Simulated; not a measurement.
# Pb2Ge2S8Li4, r2SCAN: a self-consistent calculation at fixed positions

Program: an electronic-structure code (development build), plane waves with its own PAW datasets. The cell is a slab in vacuum. It was generated, and needn't be a real material.

## Input

Lengths are in Å, energies in eV and positions fractional. Keys for the starting density, mixing and convergence are left out.

```yaml
crystal:
  lattice:
    - [6.061572, 0.0, 0.0]
    - [-1.024793, -5.881483, 0.0]
    - [0.0, 0.0, 21.106386]
  atoms:
    - { symbol: Pb, position: [0.581417, 0.598146, 0.17977] }
    - { symbol: Pb, position: [0.093568, 0.121815, 0.391561] }
    - { symbol: Ge, position: [0.086179, 0.107305, 0.172703] }
    - { symbol: Ge, position: [0.588964, 0.623255, 0.393791] }
    - { symbol: S, position: [0.265928, 0.264808, 0.091547] }
    - { symbol: S, position: [0.754996, 0.779547, 0.306382] }
    - { symbol: S, position: [0.725868, 0.148935, 0.172455] }
    - { symbol: S, position: [0.231126, 0.639351, 0.396853] }
    - { symbol: S, position: [0.761319, 0.764969, 0.042113] }
    - { symbol: S, position: [0.256635, 0.265306, 0.252857] }
    - { symbol: S, position: [0.131665, 0.749922, 0.178126] }
    - { symbol: S, position: [0.631459, 0.253365, 0.393521] }
    - { symbol: Li, position: [0.080875, 0.590125, 0.0718] }
    - { symbol: Li, position: [0.600429, 0.092122, 0.287085] }
    - { symbol: Li, position: [0.590172, 0.122436, 0.067694] }
    - { symbol: Li, position: [0.088307, 0.608331, 0.283961] }
kpoints:
  mp_grid: { grid: [3, 3, 1], shift: [0.5, 0.5, 0.0] }
magnetization:
  spin_polarized: false
scf:
  occupations: { method: fermi_dirac }
  lower_state_search: "off"
hamiltonian:
  pseudopotentials: { kind: paw }
  xc: r2scan
basis:
  ecutwfc: 500
```

## Result

- Free energy: -40525.0903 eV per cell, -2532.8181 eV per atom (its zero depends on the PAW datasets)
- Energy extrapolated to zero smearing: -40524.9667 eV per cell
- Valence electrons: 116
- k-points at the start of the run: 5
- Spin: not polarised

Electrons near each atom are the smooth valence density's integral over a sphere (radii in Å: Pb 1.40, Ge 1.40, S 1.32, Li 1.40). The spheres may overlap, only waves up to 11 Å⁻¹ are summed, and the values aren't ionic charges.

| Atom | Electrons |
|---|---|
| Pb 1 | 11.78 |
| Pb 2 | 11.72 |
| Ge 3 | 13.58 |
| Ge 4 | 13.12 |
| S 5 | 5.43 |
| S 6 | 5.38 |
| S 7 | 5.38 |
| S 8 | 5.33 |
| S 9 | 5.07 |
| S 10 | 5.46 |
| S 11 | 5.42 |
| S 12 | 5.29 |
| Li 13 | 2.69 |
| Li 14 | 2.87 |
| Li 15 | 2.73 |
| Li 16 | 2.80 |

Long-wave Fourier components of the smooth valence density, as its integral over the cell times exp(-iG·r), in electrons:

| h k l | d, Å | Re | Im |
|---|---|---|---|
| 0 0 1 | 21.106 | -0.60 | -84.1 |
| 0 0 2 | 10.553 | -18.1 | 0.42 |
| 0 0 3 | 7.035 | -7.56 | -28.0 |
| 1 0 0 | 5.972 | -0.60 | -0.16 |
| 0 1 0 | 5.881 | -0.37 | -0.64 |
| 1 0 1 | 5.746 | 3.16 | -0.33 |
| 1 0 -1 | 5.746 | 6.47 | 0.45 |
| 0 1 1 | 5.666 | 2.57 | -2.16 |
| 0 1 -1 | 5.666 | 6.46 | -0.92 |
| 0 0 4 | 5.277 | -31.5 | 24.4 |
| 1 0 2 | 5.197 | -6.18 | -3.66 |
| 1 0 -2 | 5.197 | 1.43 | 9.13 |
| 0 1 2 | 5.138 | -7.95 | -3.01 |
| 0 1 -2 | 5.138 | 2.74 | 8.22 |

This state isn't known to be the ground state.
